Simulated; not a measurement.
# Ag5Bi2O6, revPBE: a self-consistent calculation at fixed positions

Program: an electronic-structure code (development build), plane waves with its own PAW datasets. The cell is a known structure type with other elements put in, at an estimated volume. It was generated, and needn't be a real material.

## Input

Lengths are in Å, energies in eV and positions fractional. Keys for the starting density, mixing and convergence are left out.

```yaml
crystal:
  lattice:
    - [2.986022, 5.171937, 0.0]
    - [-2.986022, 5.171937, 0.0]
    - [0.0, 0.0, 6.469068]
  atoms:
    - { symbol: Ag, position: [0.0, 0.0, 0.2412] }
    - { symbol: Ag, position: [0.0, 0.0, 0.7588] }
    - { symbol: Bi, position: [0.6667, 0.6666, 0.5] }
    - { symbol: Bi, position: [0.3333, 0.3334, 0.5] }
    - { symbol: Ag, position: [0.5, 0.5, 0.0] }
    - { symbol: Ag, position: [0.0, 0.5, 0.0] }
    - { symbol: Ag, position: [0.5, 0.0, 0.0] }
    - { symbol: O, position: [0.6208, 0.3792, 0.6892] }
    - { symbol: O, position: [0.0, 0.6208, 0.6892] }
    - { symbol: O, position: [0.3792, 0.0, 0.6892] }
    - { symbol: O, position: [0.0, 0.3792, 0.3108] }
    - { symbol: O, position: [0.3792, 0.6208, 0.3108] }
    - { symbol: O, position: [0.6208, 0.0, 0.3108] }
kpoints:
  mp_grid: { grid: [4, 4, 3], shift: [0.0, 0.0, 0.5] }
magnetization:
  spin_polarized: false
scf:
  occupations: { method: fermi_dirac, width: 0.1468 }
  lower_state_search: "off"
hamiltonian:
  pseudopotentials: { kind: paw }
  xc: revpbe
basis:
  ecutwfc: 420
```

## Result

- Free energy: -66200.0683 eV per cell, -5092.3129 eV per atom (its zero depends on the PAW datasets)
- Energy extrapolated to zero smearing: -66199.9694 eV per cell
- Valence electrons: 161
- k-points at the start of the run: 17
- Spin: not polarised

Electrons near each atom are the smooth valence density's integral over a sphere (radii in Å: Ag 1.40, Bi 1.40, O 0.95). The spheres may overlap, only waves up to 11 Å⁻¹ are summed, and the values aren't ionic charges.

| Atom | Electrons |
|---|---|
| Ag 1 | 17.93 |
| Ag 2 | 17.93 |
| Bi 3 | 12.88 |
| Bi 4 | 12.88 |
| Ag 5 | 18.07 |
| Ag 6 | 18.07 |
| Ag 7 | 18.07 |
| O 8 | 5.63 |
| O 9 | 5.63 |
| O 10 | 5.63 |
| O 11 | 5.63 |
| O 12 | 5.63 |
| O 13 | 5.63 |

Long-wave Fourier components of the smooth valence density, as its integral over the cell times exp(-iG·r), in electrons:

| h k l | d, Å | Re | Im |
|---|---|---|---|
| 0 0 1 | 6.469 | 15.5 | 0.00 |
| 0 1 0 | 5.172 | -0.18 | 0.00 |
| 1 0 0 | 5.172 | -0.17 | 0.00 |
| 1 1 0 | 5.172 | -0.17 | 0.00 |
| 0 1 1 | 4.040 | -1.45 | 0.00 |
| 0 1 -1 | 4.040 | -1.45 | 0.00 |
| 1 0 1 | 4.040 | -1.46 | 0.00 |
| 1 0 -1 | 4.040 | -1.46 | 0.00 |
| 1 1 1 | 4.040 | -1.46 | 0.00 |
| 1 1 -1 | 4.040 | -1.46 | 0.00 |
| 0 0 2 | 3.235 | 10.1 | 0.00 |
| 1 2 0 | 2.986 | 15.8 | 0.00 |
| 1 -1 0 | 2.986 | 15.8 | 0.00 |
| 2 1 0 | 2.986 | 15.8 | 0.00 |

This state isn't known to be the ground state.
